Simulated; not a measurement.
# TaTe4Fe, PBE: a self-consistent calculation at fixed positions

Program: an electronic-structure code (development build), plane waves with its own PAW datasets. The system is an isolated atom, molecule or cluster in a periodic box.

## Input

Lengths are in Å, energies in eV and positions fractional. Keys for the starting density, mixing and convergence are left out.

```yaml
crystal:
  lattice:
    - [15.669876, 0.0, 0.0]
    - [0.0, 16.222636, 0.0]
    - [0.0, 0.0, 15.623259]
  atoms:
    - { symbol: Ta, position: [0.511390241, 0.509945149, 0.479924633] }
    - { symbol: Te, position: [0.425302432, 0.506316088, 0.61770538] }
    - { symbol: Te, position: [0.618842676, 0.631830001, 0.527337623] }
    - { symbol: Fe, position: [0.381157324, 0.611698154, 0.528716084], spin: 4 }
    - { symbol: Te, position: [0.432005777, 0.368169999, 0.451652359] }
    - { symbol: Te, position: [0.438623121, 0.618517767, 0.38229462] }
kpoints:
  mp_grid: { grid: [1, 1, 1], shift: [0.0, 0.0, 0.0] }
magnetization:
  spin_polarized: true
scf:
  occupations: { method: fermi_dirac }
hamiltonian:
  pseudopotentials: { kind: paw }
  xc: pbe
total_charge: -1
basis:
  ecutwfc: 420
```

## Result

- Free energy: -42331.4703 eV per cell, -7055.2451 eV per atom (its zero depends on the PAW datasets)
- Energy extrapolated to zero smearing: -42331.3792 eV per cell
- Valence electrons: 94
- k-points at the start of the run: 1
- Spin: collinear
- Total spin moment of the cell: about 3.3 μB

Electrons near each atom are the smooth valence density's integral over a sphere (radii in Å: Ta 1.40, Te 1.40, Fe 1.40). The spheres may overlap, only waves up to 11 Å⁻¹ are summed, and the values aren't ionic charges. The spin moments are the program's own, from other spheres that don't overlap.

| Atom | Electrons | Spin moment, μB |
|---|---|---|
| Ta 1 | 11.23 | -0.10 |
| Te 2 | 14.33 | 0.03 |
| Te 3 | 14.09 | 0.08 |
| Fe 4 | 15.52 | 2.58 |
| Te 5 | 14.12 | 0.01 |
| Te 6 | 14.25 | 0.05 |

Long-wave Fourier components of the smooth valence density, as its integral over the cell times exp(-iG·r), in electrons:

| h k l | d, Å | Re | Im |
|---|---|---|---|
| 0 1 0 | 16.223 | -73.5 | 22.3 |
| 1 0 0 | 15.670 | -78.9 | -18.6 |
| 0 0 1 | 15.623 | -82.1 | -0.85 |
| 1 1 0 | 11.271 | 60.6 | -0.68 |
| 1 -1 0 | 11.271 | 64.0 | 31.9 |
| 0 1 1 | 11.253 | 63.4 | -21.1 |
| 0 1 -1 | 11.253 | 64.2 | -17.1 |
| 1 0 1 | 11.064 | 67.6 | 16.7 |
| 1 0 -1 | 11.064 | 69.6 | 12.4 |
| 1 1 1 | 9.140 | -52.6 | 0.88 |
| 1 1 -1 | 9.140 | -50.3 | 1.83 |
| 1 -1 1 | 9.140 | -56.7 | -24.0 |
| 1 -1 -1 | 9.140 | -55.8 | -27.6 |
| 0 2 0 | 8.111 | 27.3 | -32.3 |

This state isn't known to be the ground state.
